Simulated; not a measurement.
# Pr4Co4Si2C2, r2SCAN: a self-consistent calculation at fixed positions

Program: an electronic-structure code (development build), plane waves with its own PAW datasets. The cell is strained, with displaced atoms. It was generated, and needn't be a real material.

## Input

Lengths are in Å, energies in eV and positions fractional. Keys for the starting density, mixing and convergence are left out.

```yaml
crystal:
  lattice:
    - [-2.035332, 2.87011, 4.257685]
    - [8.077503, 0.037993, -0.05423]
    - [2.064312, 3.063248, -4.37598]
  atoms:
    - { symbol: Pr, position: [0.329048, 0.3905, 0.72962] }
    - { symbol: Pr, position: [0.30264, 0.888134, 0.687031] }
    - { symbol: Pr, position: [0.690427, 0.104014, 0.297117] }
    - { symbol: Pr, position: [0.682535, 0.60248, 0.307861] }
    - { symbol: Co, position: [0.798814, 0.259408, 0.780437] }
    - { symbol: Co, position: [0.778609, 0.735716, 0.778473] }
    - { symbol: Co, position: [0.212318, 0.250094, 0.213218] }
    - { symbol: Co, position: [0.212506, 0.75289, 0.197714] }
    - { symbol: Si, position: [0.982061, 0.986568, 0.015281] }
    - { symbol: Si, position: [0.000994, 0.506874, 0.99116] }
    - { symbol: C, position: [0.512483, 0.258972, 0.507341] }
    - { symbol: C, position: [0.501303, 0.760112, 0.529038] }
kpoints:
  mp_grid: { grid: [4, 3, 4], shift: [0.5, 0.5, 0.5] }
magnetization:
  spin_polarized: false
scf:
  occupations: { method: fermi_dirac }
  lower_state_search: standard
hamiltonian:
  pseudopotentials: { kind: paw }
  xc: r2scan
basis:
  ecutwfc: 500
```

## Result

- Free energy: -50101.7826 eV per cell, -4175.1485 eV per atom (its zero depends on the PAW datasets)
- Energy extrapolated to zero smearing: -50101.1313 eV per cell
- Valence electrons: 136
- k-points at the start of the run: 24
- Spin: not polarised

Electrons near each atom are the smooth valence density's integral over a sphere (radii in Å: Pr 1.40, Co 1.39, Si 1.40, C 1.06). The spheres may overlap, only waves up to 11 Å⁻¹ are summed, and the values aren't ionic charges.

| Atom | Electrons |
|---|---|
| Pr 1 | 10.47 |
| Pr 2 | 10.52 |
| Pr 3 | 10.46 |
| Pr 4 | 10.47 |
| Co 5 | 17.58 |
| Co 6 | 17.80 |
| Co 7 | 17.36 |
| Co 8 | 17.23 |
| Si 9 | 3.46 |
| Si 10 | 3.60 |
| C 11 | 4.21 |
| C 12 | 4.32 |

Long-wave Fourier components of the smooth valence density, as its integral over the cell times exp(-iG·r), in electrons:

| h k l | d, Å | Re | Im |
|---|---|---|---|
| 0 1 0 | 7.273 | -2.26 | 0.45 |
| 0 0 1 | 4.976 | 1.82 | 1.56 |
| 1 0 0 | 4.793 | -1.58 | 0.60 |
| 1 -1 -1 | 4.705 | -0.97 | 0.97 |
| 0 1 1 | 4.673 | -2.34 | -3.69 |
| 1 -1 0 | 4.558 | 0.47 | -1.42 |
| 1 0 -1 | 4.300 | 43.7 | -2.88 |
| 0 1 -1 | 3.706 | -0.69 | 3.03 |
| 1 -2 -1 | 3.675 | -44.2 | 1.96 |
| 0 2 0 | 3.637 | -50.8 | 0.86 |
| 1 1 0 | 3.610 | 0.97 | -3.31 |
| 0 2 1 | 3.352 | -28.5 | -1.81 |
| 1 -2 0 | 3.324 | -30.8 | 2.05 |
| 1 1 -1 | 3.150 | -2.55 | 1.86 |

This state isn't known to be the ground state.
